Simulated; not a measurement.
# AgO2Fe, PBE0: a self-consistent calculation at fixed positions

Program: an electronic-structure code (development build), plane waves with its own PAW datasets. The cell is strained, with displaced atoms. It was generated, and needn't be a real material.

## Input

Lengths are in Å, energies in eV and positions fractional. Keys for the starting density, mixing and convergence are left out.

```yaml
crystal:
  lattice:
    - [3.146119, 0.048674, 0.024977]
    - [-1.530907, 2.670366, -0.009339]
    - [-1.508082, 0.881309, 6.244038]
  atoms:
    - { symbol: Ag, position: [0.055759, 0.025966, 0.001253], spin: 0.0 }
    - { symbol: O, position: [0.223144, 0.887993, 0.366358], spin: 0.0 }
    - { symbol: O, position: [0.93514, 0.150068, 0.732976], spin: 0.0 }
    - { symbol: Fe, position: [0.5103, 0.516616, 0.472367], spin: 4.0 }
kpoints:
  mp_grid: { grid: [7, 7, 3], shift: [0, 0, 0] }
magnetization:
  spin_polarized: true
scf:
  occupations: { method: fermi_dirac }
hamiltonian:
  pseudopotentials: { kind: paw }
  xc: pbe0
basis:
  ecutwfc: 420
```

## Result

- Free energy: -13203.1500 eV per cell, -3300.7875 eV per atom (its zero depends on the PAW datasets)
- Energy extrapolated to zero smearing: -13203.1500 eV per cell
- Valence electrons: 47
- k-points at the start of the run: 74
- Spin: collinear
- Total spin moment of the cell: about 5.0 μB

Electrons near each atom are the smooth valence density's integral over a sphere (radii in Å: Ag 1.40, O 0.95, Fe 1.40). The spheres may overlap, only waves up to 11 Å⁻¹ are summed, and the values aren't ionic charges. The spin moments are the program's own, from other spheres that don't overlap.

| Atom | Electrons | Spin moment, μB |
|---|---|---|
| Ag 1 | 18.74 | 0.06 |
| O 2 | 5.85 | 0.29 |
| O 3 | 5.78 | 0.32 |
| Fe 4 | 15.82 | 3.62 |

Long-wave Fourier components of the smooth valence density, as its integral over the cell times exp(-iG·r), in electrons:

| h k l | d, Å | Re | Im |
|---|---|---|---|
| 0 0 1 | 6.255 | -1.45 | -1.08 |
| 0 0 2 | 3.127 | 18.7 | 7.20 |
| 1 0 0 | 2.730 | 4.98 | -5.86 |
| 0 1 0 | 2.666 | 6.52 | -1.39 |
| 1 -1 -1 | 2.648 | 8.86 | -1.16 |
| 1 0 -1 | 2.631 | 24.4 | -6.88 |
| 0 1 1 | 2.591 | 24.0 | -2.58 |
| 1 -1 0 | 2.586 | 19.9 | -1.24 |
| 1 0 1 | 2.390 | 14.3 | 2.68 |
| 0 1 -1 | 2.334 | 12.3 | -5.46 |
| 1 -1 -2 | 2.314 | 14.4 | -5.61 |
| 1 0 -2 | 2.204 | -6.18 | -0.28 |
| 1 -1 1 | 2.194 | -3.93 | -0.14 |
| 0 1 2 | 2.190 | -4.55 | 0.70 |

This state isn't known to be the ground state. A hybrid can settle in a wrong state on a partly filled d or f shell, so these values are doubtful.
